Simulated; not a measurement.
# Co4F4O12, PBE +U: a self-consistent calculation at fixed positions

Program: an electronic-structure code (development build), plane waves with its own PAW datasets. The cell is a known structure type with other elements put in, at an estimated volume. It was generated, and needn't be a real material.

## Input

Lengths are in Å, energies in eV and positions fractional. Keys for the starting density, mixing and convergence are left out.

```yaml
crystal:
  lattice:
    - [2.29661471, 3.97785455, 0.0]
    - [-4.59322941, 5.30380574, 4.52471723]
    - [2.29661471, 1.32595119, 4.52471723]
  atoms:
    - { symbol: Co, position: [0.0, 0.0, 0.0], spin: 3.0 }
    - { symbol: Co, position: [0.5, 0.5, 0.5], spin: 3.0 }
    - { symbol: Co, position: [0.25, 0.25, 0.25], spin: 3.0 }
    - { symbol: Co, position: [0.75, 0.75, 0.75], spin: 3.0 }
    - { symbol: F, position: [0.125, 0.625, 0.125] }
    - { symbol: F, position: [0.625, 0.125, 0.625] }
    - { symbol: F, position: [0.375, 0.875, 0.375] }
    - { symbol: F, position: [0.875, 0.375, 0.875] }
    - { symbol: O, position: [0.264, 0.486, 0.264] }
    - { symbol: O, position: [0.764, 0.986, 0.764] }
    - { symbol: O, position: [0.264, 0.764, 0.986] }
    - { symbol: O, position: [0.764, 0.264, 0.486] }
    - { symbol: O, position: [0.347, 0.125, 0.625] }
    - { symbol: O, position: [0.847, 0.625, 0.125] }
    - { symbol: O, position: [0.236, 0.014, 0.236] }
    - { symbol: O, position: [0.736, 0.514, 0.736] }
    - { symbol: O, position: [0.236, 0.736, 0.514] }
    - { symbol: O, position: [0.736, 0.236, 0.014] }
    - { symbol: O, position: [0.153, 0.375, 0.875] }
    - { symbol: O, position: [0.653, 0.875, 0.375] }
kpoints:
  mp_grid: { grid: [5, 3, 4], shift: [0.5, 0.5, 0.5] }
magnetization:
  spin_polarized: true
scf:
  occupations: { method: fermi_dirac, width: 0.0697 }
hamiltonian:
  pseudopotentials: { kind: paw }
  xc: pbe
  hubbard:
    projectors: all-electron-ortho-atomic
    sites: [{ species: Co, l: d, u_eff: 6.68 }]
basis:
  ecutwfc: 420
```

## Result

- Free energy: -30452.2036 eV per cell, -1522.6102 eV per atom (its zero depends on the PAW datasets)
- Energy extrapolated to zero smearing: -30452.1940 eV per cell
- Valence electrons: 168
- k-points at the start of the run: 30 (the crystal's symmetry wasn't imposed)
- Spin: collinear
- Total spin moment of the cell: about 8.1 μB

Electrons near each atom are the smooth valence density's integral over a sphere (radii in Å: Co 1.39, F 0.96, O 0.95). The spheres may overlap, only waves up to 11 Å⁻¹ are summed, and the values aren't ionic charges. The spin moments are the program's own, from other spheres that don't overlap.

| Atom | Electrons | Spin moment, μB |
|---|---|---|
| Co 1 | 16.81 | 2.52 |
| Co 2 | 16.81 | 2.52 |
| Co 3 | 16.81 | 2.52 |
| Co 4 | 16.81 | 2.52 |
| F 5 | 7.82 | -0.08 |
| F 6 | 7.82 | -0.08 |
| F 7 | 7.82 | -0.08 |
| F 8 | 7.82 | -0.08 |
| O 9 | 6.10 | -0.12 |
| O 10 | 6.10 | -0.12 |
| O 11 | 6.10 | -0.12 |
| O 12 | 6.10 | -0.12 |
| O 13 | 6.10 | -0.12 |
| O 14 | 6.10 | -0.12 |
| O 15 | 6.10 | -0.12 |
| O 16 | 6.10 | -0.12 |
| O 17 | 6.10 | -0.12 |
| O 18 | 6.10 | -0.12 |
| O 19 | 6.10 | -0.12 |
| O 20 | 6.10 | -0.12 |

Long-wave Fourier components of the smooth valence density, as its integral over the cell times exp(-iG·r), in electrons:

| h k l | d, Å | Re | Im |
|---|---|---|---|
| 1 2 1 | 3.432 | 19.5 | 0.00 |
| 1 -1 0 | 3.432 | 19.5 | 0.00 |
| 0 1 -1 | 3.432 | 19.5 | 0.00 |
| 1 0 -1 | 2.582 | 74.0 | 0.00 |
| 1 1 2 | 2.582 | 74.0 | 0.00 |
| 0 3 1 | 2.582 | 74.0 | 0.00 |
| 2 1 1 | 2.297 | 40.4 | 0.00 |
| 1 3 0 | 2.297 | 40.4 | 0.00 |
| 1 -2 1 | 2.297 | 40.4 | 0.00 |
| 0 2 2 | 2.262 | -14.7 | 0.00 |
| 2 0 0 | 2.048 | -28.9 | 0.00 |
| 1 2 -1 | 2.048 | 28.9 | 0.00 |
| 2 2 2 | 2.048 | 28.9 | 0.00 |
| 1 4 1 | 2.048 | -28.9 | 0.00 |

This state isn't known to be the ground state.
